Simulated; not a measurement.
# Cd2H4O4, r2SCAN: a self-consistent calculation at fixed positions

Program: an electronic-structure code (development build), plane waves with its own PAW datasets. The cell comes from a database entry, at a slightly scaled volume.

## Input

Lengths are in Å, energies in eV and positions fractional. Keys for the starting density, mixing and convergence are left out.

```yaml
crystal:
  lattice:
    - [-0.09162, 0.0, 3.45253]
    - [5.746777, 0.0, 0.0]
    - [2.827578, 5.186202, 1.726265]
  atoms:
    - { symbol: Cd, position: [0.84746, 0.84746, 0.30508] }
    - { symbol: Cd, position: [0.15254, 0.15254, 0.69492] }
    - { symbol: H, position: [0.162532, 0.675914, 0.67609] }
    - { symbol: H, position: [0.838622, 0.352004, 0.32391] }
    - { symbol: H, position: [0.832, 0.5, 0.0] }
    - { symbol: O, position: [0.489, 0.115, 0.0] }
    - { symbol: O, position: [0.2154, 0.5994, 0.5592] }
    - { symbol: O, position: [0.7746, 0.1586, 0.4408] }
    - { symbol: H, position: [0.25, 0.666, 0.0] }
    - { symbol: O, position: [0.942, 0.687, 0.0] }
kpoints:
  mp_grid: { grid: [6, 4, 4], shift: [0.0, 0.5, 0.0] }
magnetization:
  spin_polarized: false
scf:
  occupations: { method: fermi_dirac }
  lower_state_search: "off"
hamiltonian:
  pseudopotentials: { kind: paw }
  xc: r2scan
basis:
  ecutwfc: 500
```

## Result

- Free energy: -18872.7712 eV per cell, -1887.2771 eV per atom (its zero depends on the PAW datasets)
- Energy extrapolated to zero smearing: -18872.7694 eV per cell
- Valence electrons: 68
- k-points at the start of the run: 48
- Spin: not polarised

Electrons near each atom are the smooth valence density's integral over a sphere (radii in Å: Cd 1.40, H 0.66, O 0.95). The spheres may overlap, only waves up to 11 Å⁻¹ are summed, and the values aren't ionic charges.

| Atom | Electrons |
|---|---|
| Cd 1 | 18.64 |
| Cd 2 | 18.64 |
| H 3 | 1.03 |
| H 4 | 1.03 |
| H 5 | 0.70 |
| O 6 | 5.51 |
| O 7 | 5.83 |
| O 8 | 5.83 |
| H 9 | 0.81 |
| O 10 | 5.82 |

Long-wave Fourier components of the smooth valence density, as its integral over the cell times exp(-iG·r), in electrons:

| h k l | d, Å | Re | Im |
|---|---|---|---|
| 0 0 1 | 5.186 | -10.1 | 0.00 |
| 0 1 1 | 5.026 | 18.4 | 0.45 |
| 0 1 0 | 5.026 | 18.4 | 0.45 |
| 1 0 0 | 3.276 | 18.5 | 1.32 |
| 1 0 1 | 3.276 | 18.5 | 1.32 |
| 1 -1 0 | 2.994 | 15.1 | -2.01 |
| 0 1 2 | 2.962 | -20.4 | 4.76 |
| 0 1 -1 | 2.962 | -20.4 | 4.76 |
| 1 1 1 | 2.925 | 12.7 | -0.40 |
| 0 2 1 | 2.872 | 25.3 | 0.99 |
| 1 -1 1 | 2.593 | -5.73 | -12.0 |
| 1 -1 -1 | 2.593 | -5.73 | -12.0 |
| 0 0 2 | 2.593 | -4.40 | 0.00 |
| 1 1 0 | 2.548 | -8.26 | 10.4 |

This state isn't known to be the ground state.
